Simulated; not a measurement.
# Zn2Be4Se8, a composed functional: a self-consistent calculation at fixed positions

Program: an electronic-structure code (development build), plane waves with its own PAW datasets. The cell is a known structure type with other elements put in, then strained and with its atoms displaced. It was generated, and needn't be a real material.

## Input

Lengths are in Å, energies in eV and positions fractional. Keys for the starting density, mixing and convergence are left out.

```yaml
crystal:
  lattice:
    - [0.023765, 5.031985, 4.930072]
    - [5.292074, -0.099535, 5.053372]
    - [5.278254, 5.141465, -0.085715]
  atoms:
    - { symbol: Zn, position: [0.995757, 0.003737, 0.999861] }
    - { symbol: Zn, position: [0.246826, 0.251105, 0.25406] }
    - { symbol: Be, position: [0.626681, 0.621475, 0.629843] }
    - { symbol: Be, position: [0.122133, 0.622105, 0.626215] }
    - { symbol: Be, position: [0.62499, 0.624813, 0.126188] }
    - { symbol: Be, position: [0.618643, 0.122303, 0.628462] }
    - { symbol: Se, position: [0.386482, 0.387227, 0.381462] }
    - { symbol: Se, position: [0.405432, 0.864283, 0.868181] }
    - { symbol: Se, position: [0.386852, 0.384025, 0.840214] }
    - { symbol: Se, position: [0.860271, 0.399235, 0.869787] }
    - { symbol: Se, position: [0.835497, 0.385702, 0.385789] }
    - { symbol: Se, position: [0.871996, 0.864574, 0.867896] }
    - { symbol: Se, position: [0.3906, 0.852069, 0.375583] }
    - { symbol: Se, position: [0.857776, 0.868265, 0.403943] }
kpoints:
  mp_grid: { grid: [3, 3, 3], shift: [0.5, 0.0, 0.5] }
magnetization:
  spin_polarized: false
scf:
  occupations: { method: fermi_dirac }
  lower_state_search: "off"
hamiltonian:
  pseudopotentials: { kind: paw }
  xc: { exchange: { rpw86: 0.39, pbe: 0.61 }, correlation: pbesol }
basis:
  ecutwfc: 420
```

## Result

- Free energy: -50959.8954 eV per cell, -3639.9925 eV per atom (its zero depends on the PAW datasets)
- Energy extrapolated to zero smearing: -50959.7267 eV per cell
- Valence electrons: 160
- k-points at the start of the run: 14
- Spin: not polarised

Electrons near each atom are the smooth valence density's integral over a sphere (radii in Å: Zn 1.40, Be 1.31, Se 1.40). The spheres may overlap, only waves up to 11 Å⁻¹ are summed, and the values aren't ionic charges.

| Atom | Electrons |
|---|---|
| Zn 1 | 11.54 |
| Zn 2 | 11.46 |
| Be 3 | 1.73 |
| Be 4 | 1.65 |
| Be 5 | 1.73 |
| Be 6 | 1.71 |
| Se 7 | 15.05 |
| Se 8 | 15.04 |
| Se 9 | 15.00 |
| Se 10 | 15.02 |
| Se 11 | 15.03 |
| Se 12 | 15.03 |
| Se 13 | 14.97 |
| Se 14 | 15.00 |

Long-wave Fourier components of the smooth valence density, as its integral over the cell times exp(-iG·r), in electrons:

| h k l | d, Å | Re | Im |
|---|---|---|---|
| 0 1 0 | 6.035 | 1.88 | -2.21 |
| 0 0 1 | 6.013 | 2.09 | -2.37 |
| 1 1 1 | 5.875 | 1.88 | 1.68 |
| 1 0 0 | 5.839 | -0.25 | 0.47 |
| 0 1 1 | 5.273 | 1.06 | 0.30 |
| 1 0 1 | 5.133 | 1.72 | 0.60 |
| 1 1 0 | 5.031 | 1.10 | -0.22 |
| 1 1 2 | 3.682 | 19.7 | -0.01 |
| 1 -1 0 | 3.674 | 20.1 | 0.04 |
| 0 1 -1 | 3.669 | 19.5 | 1.15 |
| 1 2 1 | 3.654 | 19.4 | 1.30 |
| 1 0 -1 | 3.627 | 20.2 | -1.33 |
| 2 1 1 | 3.522 | 19.8 | 1.91 |
| 0 2 1 | 3.175 | 6.52 | 6.04 |

This state isn't known to be the ground state.
